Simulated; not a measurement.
# Zr2Mo4, PBE: a self-consistent calculation at fixed positions

Program: an electronic-structure code (development build), plane waves with its own PAW datasets. The cell is strained, with displaced atoms. It was generated, and needn't be a real material.

## Input

Lengths are in Å, energies in eV and positions fractional. Keys for the starting density, mixing and convergence are left out.

```yaml
crystal:
  lattice:
    - [0.043294, 3.800281, 3.815917]
    - [4.016994, -0.026614, 3.885825]
    - [3.993868, 3.847064, -0.003489]
  atoms:
    - { symbol: Zr, position: [0.993773, 0.009793, 0.005193] }
    - { symbol: Zr, position: [0.265923, 0.222115, 0.253497] }
    - { symbol: Mo, position: [0.637625, 0.62728, 0.609936] }
    - { symbol: Mo, position: [0.137664, 0.597021, 0.624978] }
    - { symbol: Mo, position: [0.625857, 0.630415, 0.116088] }
    - { symbol: Mo, position: [0.622598, 0.125659, 0.635697] }
kpoints:
  mp_grid: { grid: [4, 4, 4], shift: [0.5, 0.5, 0.5] }
magnetization:
  spin_polarized: false
scf:
  occupations: { method: fermi_dirac }
  lower_state_search: "off"
hamiltonian:
  pseudopotentials: { kind: paw }
  xc: pbe
basis:
  ecutwfc: 420
```

## Result

- Free energy: -28192.1002 eV per cell, -4698.6834 eV per atom (its zero depends on the PAW datasets)
- Energy extrapolated to zero smearing: -28192.0361 eV per cell
- Valence electrons: 80
- k-points at the start of the run: 32
- Spin: not polarised

Electrons near each atom are the smooth valence density's integral over a sphere (radii in Å: Zr 1.40, Mo 1.40). The spheres may overlap, only waves up to 11 Å⁻¹ are summed, and the values aren't ionic charges.

| Atom | Electrons |
|---|---|
| Zr 1 | 9.89 |
| Zr 2 | 9.88 |
| Mo 3 | 12.68 |
| Mo 4 | 12.72 |
| Mo 5 | 12.67 |
| Mo 6 | 12.69 |

Long-wave Fourier components of the smooth valence density, as its integral over the cell times exp(-iG·r), in electrons:

| h k l | d, Å | Re | Im |
|---|---|---|---|
| 0 1 0 | 4.538 | -5.86 | 4.97 |
| 0 0 1 | 4.503 | -6.39 | 6.35 |
| 1 1 1 | 4.494 | -6.44 | -7.29 |
| 1 0 0 | 4.429 | -7.33 | 6.70 |
| 0 1 1 | 3.983 | 3.08 | -1.76 |
| 1 1 0 | 3.852 | -2.31 | -0.72 |
| 1 0 1 | 3.836 | -0.02 | 0.94 |
| 1 2 1 | 2.793 | 10.3 | 2.90 |
| 1 1 2 | 2.771 | 10.6 | -1.67 |
| 1 -1 0 | 2.756 | 10.5 | 0.47 |
| 1 0 -1 | 2.746 | 10.4 | 0.34 |
| 0 1 -1 | 2.744 | 10.2 | 1.54 |
| 2 1 1 | 2.692 | 10.2 | -0.09 |
| 0 2 1 | 2.398 | 9.38 | 12.8 |

This state isn't known to be the ground state.
